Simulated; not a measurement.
# IrY, a composed functional: a self-consistent calculation at fixed positions

Program: an electronic-structure code (development build), plane waves with its own PAW datasets. The cell is strained, with displaced atoms. It was generated, and needn't be a real material.

## Input

Lengths are in Å, energies in eV and positions fractional. Keys for the starting density, mixing and convergence are left out.

```yaml
crystal:
  lattice:
    - [3.389608, 0.029037, -0.011506]
    - [0.029037, 3.407845, -0.005]
    - [-0.011506, -0.005, 3.442199]
  atoms:
    - { symbol: Ir, position: [0.011288, 0.987703, 0.966497] }
    - { symbol: "Y", position: [0.513633, 0.48318, 0.513327] }
kpoints:
  mp_grid: { grid: [5, 5, 5], shift: [0.0, 0.0, 0.5] }
magnetization:
  spin_polarized: false
scf:
  occupations: { method: fermi_dirac }
  lower_state_search: "off"
hamiltonian:
  pseudopotentials: { kind: paw }
  xc:
    exchange: { pbe: { weight: 1.0, kappa: 0.453, mu: 0.2043 } }
    correlation: lyp
basis:
  ecutwfc: 420
```

## Result

- Free energy: -15712.8705 eV per cell, -7856.4352 eV per atom (its zero depends on the PAW datasets)
- Energy extrapolated to zero smearing: -15712.8561 eV per cell
- Valence electrons: 28
- k-points at the start of the run: 63
- Spin: not polarised

Electrons near each atom are the smooth valence density's integral over a sphere (radii in Å: Ir 1.40, Y 1.40). The spheres may overlap, only waves up to 11 Å⁻¹ are summed, and the values aren't ionic charges.

| Atom | Electrons |
|---|---|
| Ir 1 | 15.98 |
| Y 2 | 9.10 |

Long-wave Fourier components of the smooth valence density, as its integral over the cell times exp(-iG·r), in electrons:

| h k l | d, Å | Re | Im |
|---|---|---|---|
| 0 0 1 | 3.442 | 4.98 | 2.92 |
| 0 1 0 | 3.408 | 5.17 | 0.22 |
| 1 0 0 | 3.389 | 5.14 | -0.27 |
| 0 1 -1 | 2.425 | 11.6 | -0.30 |
| 1 1 0 | 2.424 | 11.7 | 0.13 |
| 1 0 -1 | 2.423 | 11.4 | -2.17 |
| 0 1 1 | 2.418 | 11.4 | 2.29 |
| 1 0 1 | 2.407 | 11.5 | 0.42 |
| 1 -1 0 | 2.383 | 11.3 | -1.85 |
| 1 1 -1 | 1.988 | 2.62 | -1.41 |
| 1 1 1 | 1.975 | 2.56 | 1.35 |
| 1 -1 -1 | 1.962 | 2.33 | -1.60 |
| 1 -1 1 | 1.957 | 2.73 | 1.07 |
| 0 0 2 | 1.721 | 5.67 | 1.36 |

This state isn't known to be the ground state.
